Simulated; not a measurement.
# GeO4Ca2, PBE: a self-consistent calculation at fixed positions

Program: an electronic-structure code (development build), plane waves with its own PAW datasets. The cell is strained, with displaced atoms. It was generated, and needn't be a real material.

## Input

Lengths are in Å, energies in eV and positions fractional. Keys for the starting density, mixing and convergence are left out.

```yaml
crystal:
  lattice:
    - [0.061021, 3.743367, -0.035528]
    - [3.680814, 0.061021, -0.027134]
    - [1.91448, 1.95923, -5.932429]
  atoms:
    - { symbol: Ge, position: [0.992138, 0.032658, 0.011352] }
    - { symbol: O, position: [0.200132, 0.146274, 0.65624] }
    - { symbol: O, position: [0.83555, 0.842857, 0.300732] }
    - { symbol: O, position: [0.029669, 0.497219, 0.986542] }
    - { symbol: O, position: [0.519825, 0.008952, 0.008359] }
    - { symbol: Ca, position: [0.366822, 0.341883, 0.280541] }
    - { symbol: Ca, position: [0.675417, 0.677649, 0.700691] }
kpoints:
  mp_grid: { grid: [5, 5, 3], shift: [0.5, 0.5, 0.0] }
magnetization:
  spin_polarized: false
scf:
  occupations: { method: fermi_dirac, width: 0.0239 }
  lower_state_search: "off"
hamiltonian:
  pseudopotentials: { kind: paw }
  xc: pbe
basis:
  ecutwfc: 420
```

## Result

- Free energy: -10204.5073 eV per cell, -1457.7868 eV per atom (its zero depends on the PAW datasets)
- Energy extrapolated to zero smearing: -10204.5073 eV per cell
- Valence electrons: 58
- k-points at the start of the run: 38
- Spin: not polarised

Electrons near each atom are the smooth valence density's integral over a sphere (radii in Å: Ge 1.40, O 0.95, Ca 1.40). The spheres may overlap, only waves up to 11 Å⁻¹ are summed, and the values aren't ionic charges.

| Atom | Electrons |
|---|---|
| Ge 1 | 15.37 |
| O 2 | 5.65 |
| O 3 | 5.81 |
| O 4 | 5.92 |
| O 5 | 5.86 |
| Ca 6 | 8.64 |
| Ca 7 | 8.52 |

Long-wave Fourier components of the smooth valence density, as its integral over the cell times exp(-iG·r), in electrons:

| h k l | d, Å | Re | Im |
|---|---|---|---|
| 0 0 1 | 5.900 | 14.5 | -1.59 |
| 1 0 1 | 3.586 | 8.34 | 0.97 |
| 1 0 0 | 3.547 | 7.12 | 0.68 |
| 0 1 1 | 3.527 | 5.37 | -3.03 |
| 0 1 0 | 3.498 | 9.51 | -1.90 |
| 0 0 2 | 2.950 | 3.12 | -3.72 |
| 1 0 2 | 2.737 | 10.1 | -1.39 |
| 0 1 2 | 2.706 | 9.06 | -6.62 |
| 1 0 -1 | 2.686 | 9.96 | 0.50 |
| 0 1 -1 | 2.668 | 10.3 | -1.28 |
| 1 1 1 | 2.667 | 18.6 | -1.55 |
| 1 -1 0 | 2.581 | 18.1 | 1.48 |
| 1 1 2 | 2.452 | -2.88 | -1.96 |
| 1 1 0 | 2.409 | -7.09 | 1.16 |

This state isn't known to be the ground state.
